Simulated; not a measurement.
# Cr2Na4F8, PBE: a self-consistent calculation at fixed positions

Program: an electronic-structure code (development build), plane waves with its own PAW datasets. The cell is strained, with displaced atoms. It was generated, and needn't be a real material.

## Input

Lengths are in Å, energies in eV and positions fractional. Keys for the starting density, mixing and convergence are left out.

```yaml
crystal:
  lattice:
    - [3.319654, -0.089849, 0.035032]
    - [-0.256264, 9.666532, 0.089072]
    - [-0.220083, 0.060336, 5.649737]
  atoms:
    - { symbol: Cr, position: [0.992505, 0.000666, 0.006169] }
    - { symbol: Cr, position: [0.014677, 0.50606, 0.510303] }
    - { symbol: Na, position: [0.503229, 0.180836, 0.426623] }
    - { symbol: Na, position: [0.469495, 0.683552, 0.074198] }
    - { symbol: Na, position: [0.474636, 0.82711, 0.577818] }
    - { symbol: Na, position: [0.524055, 0.318899, 0.9211] }
    - { symbol: F, position: [0.568152, 0.454607, 0.270068] }
    - { symbol: F, position: [0.460956, 0.956983, 0.244542] }
    - { symbol: F, position: [0.424948, 0.550291, 0.744355] }
    - { symbol: F, position: [0.5952, 0.054143, 0.762747] }
    - { symbol: F, position: [0.995969, 0.18347, 0.136619] }
    - { symbol: F, position: [0.023336, 0.700137, 0.359451] }
    - { symbol: F, position: [0.966347, 0.812682, 0.860606] }
    - { symbol: F, position: [0.004456, 0.311091, 0.642009] }
kpoints:
  mp_grid: { grid: [5, 2, 3], shift: [0.0, 0.0, 0.5] }
magnetization:
  spin_polarized: false
scf:
  occupations: { method: fermi_dirac }
  lower_state_search: "off"
hamiltonian:
  pseudopotentials: { kind: paw }
  xc: pbe
basis:
  ecutwfc: 420
```

## Result

- Free energy: -19176.2259 eV per cell, -1369.7304 eV per atom (its zero depends on the PAW datasets)
- Energy extrapolated to zero smearing: -19175.8945 eV per cell
- Valence electrons: 120
- k-points at the start of the run: 16
- Spin: not polarised

Electrons near each atom are the smooth valence density's integral over a sphere (radii in Å: Cr 1.40, Na 1.40, F 0.96). The spheres may overlap, only waves up to 11 Å⁻¹ are summed, and the values aren't ionic charges.

| Atom | Electrons |
|---|---|
| Cr 1 | 13.53 |
| Cr 2 | 13.48 |
| Na 3 | 8.36 |
| Na 4 | 8.36 |
| Na 5 | 8.40 |
| Na 6 | 8.34 |
| F 7 | 6.69 |
| F 8 | 6.70 |
| F 9 | 6.72 |
| F 10 | 6.71 |
| F 11 | 6.74 |
| F 12 | 6.72 |
| F 13 | 6.73 |
| F 14 | 6.73 |

Long-wave Fourier components of the smooth valence density, as its integral over the cell times exp(-iG·r), in electrons:

| h k l | d, Å | Re | Im |
|---|---|---|---|
| 0 1 0 | 9.655 | 1.25 | 0.30 |
| 0 0 1 | 5.651 | -0.14 | 0.84 |
| 0 1 1 | 4.919 | 20.0 | -1.90 |
| 0 1 -1 | 4.836 | 18.7 | 1.40 |
| 0 2 0 | 4.827 | 5.97 | -0.93 |
| 0 2 1 | 3.706 | -9.59 | -0.73 |
| 0 2 -1 | 3.636 | 8.74 | -0.49 |
| 1 0 0 | 3.315 | -5.39 | 0.32 |
| 0 3 0 | 3.218 | -1.29 | -0.16 |
| 1 -1 0 | 3.188 | -5.67 | 3.18 |
| 1 1 0 | 3.086 | 5.91 | 4.22 |
| 1 0 -1 | 2.894 | 1.93 | 2.43 |
| 1 0 1 | 2.825 | -0.80 | 4.02 |
| 0 0 2 | 2.825 | 7.86 | -0.42 |

This state isn't known to be the ground state.
